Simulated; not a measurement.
# Na2I2, Hartree-Fock: a self-consistent calculation at fixed positions

Program: an electronic-structure code (development build), plane waves with its own PAW datasets. The cell is strained, with displaced atoms. It was generated, and needn't be a real material.

## Input

Lengths are in Å, energies in eV and positions fractional. Keys for the starting density, mixing and convergence are left out.

```yaml
crystal:
  lattice:
    - [-6.406849, 3.080764, 3.188296]
    - [3.259592, 0.071194, 3.229437]
    - [3.289246, 3.210868, 0.04154]
  atoms:
    - { symbol: Na, position: [0.021207, 0.025367, 0.01677] }
    - { symbol: Na, position: [0.526376, 0.463974, 0.553365] }
    - { symbol: I, position: [0.254371, 0.804989, 0.726124] }
    - { symbol: I, position: [0.755117, 0.190524, 0.275989] }
kpoints:
  mp_grid: { grid: [2, 3, 3], shift: [0, 0, 0] }
magnetization:
  spin_polarized: false
scf:
  occupations: { method: gaussian, width: 0.0304 }
hamiltonian:
  pseudopotentials: { kind: paw }
  xc: hf
basis:
  ecutwfc: 420
```

## Result

The hybrid ran on the mesh above. Its free energy and density were then corrected to a 3×5×5 mesh, by adding the change that a PBE run showed between the two meshes.

- Free energy: -17861.2358 eV per cell, -4465.3090 eV per atom (its zero depends on the PAW datasets)
- Valence electrons: 52
- k-points at the start of the run: 10
- Spin: not polarised

Electrons near each atom are the smooth valence density's integral over a sphere (radii in Å: Na 1.40, I 1.40). The spheres may overlap, only waves up to 11 Å⁻¹ are summed, and the values aren't ionic charges.

| Atom | Electrons |
|---|---|
| Na 1 | 8.19 |
| Na 2 | 8.20 |
| I 3 | 15.18 |
| I 4 | 15.18 |

Long-wave Fourier components of the smooth valence density, as its integral over the cell times exp(-iG·r), in electrons:

| h k l | d, Å | Re | Im |
|---|---|---|---|
| 1 0 0 | 7.318 | 0.11 | 0.25 |
| 1 -1 -1 | 3.945 | -5.12 | 1.56 |
| 0 1 0 | 3.855 | 8.73 | -2.66 |
| 0 0 1 | 3.838 | -3.45 | 1.64 |
| 0 1 1 | 3.768 | -9.55 | -2.86 |
| 1 0 -1 | 3.704 | -9.36 | 1.57 |
| 2 0 0 | 3.659 | -10.0 | -2.81 |
| 1 -1 0 | 3.658 | -8.38 | -1.58 |
| 2 -1 -1 | 3.237 | 34.6 | -2.94 |
| 1 1 0 | 3.208 | 33.4 | -1.88 |
| 1 0 1 | 3.159 | 33.4 | -5.62 |
| 1 1 1 | 2.962 | 3.73 | -0.86 |
| 2 0 -1 | 2.946 | 2.93 | -1.25 |
| 2 -1 0 | 2.892 | -6.01 | 3.30 |

This state isn't known to be the ground state.
